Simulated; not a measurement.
# Sc2Cd5, r2SCAN: a self-consistent calculation at fixed positions

Program: an electronic-structure code (development build), plane waves with its own PAW datasets. The cell is a crystal's, with a point defect. It was generated, and needn't be a real material.

## Input

Lengths are in Å, energies in eV and positions fractional. Keys for the starting density, mixing and convergence are left out.

```yaml
crystal:
  lattice:
    - [3.143626, 5.505197, 0.099344]
    - [-3.281208, 5.58463, -0.056032]
    - [0.119122, 0.019172, 4.874291]
  atoms:
    - { symbol: Sc, position: [0.315491, 0.316633, 0.274757] }
    - { symbol: Sc, position: [0.696275, 0.646422, 0.758324] }
    - { symbol: Cd, position: [0.826596, 0.811597, 0.278977] }
    - { symbol: Cd, position: [0.368216, 0.788407, 0.285456] }
    - { symbol: Cd, position: [0.168877, 0.150069, 0.75308] }
    - { symbol: Cd, position: [0.828083, 0.33229, 0.243182] }
    - { symbol: Cd, position: [0.686097, 0.147527, 0.727029] }
kpoints:
  mp_grid: { grid: [4, 3, 4], shift: [0.0, 0.5, 0.0] }
magnetization:
  spin_polarized: false
scf:
  occupations: { method: fermi_dirac }
  lower_state_search: "off"
hamiltonian:
  pseudopotentials: { kind: paw }
  xc: r2scan
basis:
  ecutwfc: 500
```

## Result

- Free energy: -45622.3645 eV per cell, -6517.4806 eV per atom (its zero depends on the PAW datasets)
- Energy extrapolated to zero smearing: -45622.2785 eV per cell
- Valence electrons: 122
- k-points at the start of the run: 26
- Spin: not polarised

Electrons near each atom are the smooth valence density's integral over a sphere (radii in Å: Sc 1.40, Cd 1.40). The spheres may overlap, only waves up to 11 Å⁻¹ are summed, and the values aren't ionic charges.

| Atom | Electrons |
|---|---|
| Sc 1 | 9.30 |
| Sc 2 | 9.37 |
| Cd 3 | 18.82 |
| Cd 4 | 18.77 |
| Cd 5 | 18.79 |
| Cd 6 | 18.83 |
| Cd 7 | 18.76 |

Long-wave Fourier components of the smooth valence density, as its integral over the cell times exp(-iG·r), in electrons:

| h k l | d, Å | Re | Im |
|---|---|---|---|
| 0 1 0 | 5.616 | 13.9 | -11.3 |
| 1 1 0 | 5.543 | -1.83 | -17.7 |
| 1 0 0 | 5.495 | -0.30 | 19.1 |
| 0 0 1 | 4.870 | -9.08 | -16.3 |
| 0 1 -1 | 3.751 | -30.2 | -18.4 |
| 1 0 1 | 3.731 | 4.36 | -2.32 |
| 1 1 1 | 3.675 | -2.06 | -7.75 |
| 1 1 -1 | 3.643 | 1.34 | 1.44 |
| 0 1 1 | 3.611 | 23.7 | 11.1 |
| 1 0 -1 | 3.564 | 0.78 | 1.72 |
| 1 2 0 | 3.238 | -1.41 | 1.31 |
| 1 -1 0 | 3.209 | 0.59 | 4.76 |
| 2 1 0 | 3.168 | -28.7 | 1.28 |
| 0 2 0 | 2.808 | -40.2 | 0.17 |

This state isn't known to be the ground state.
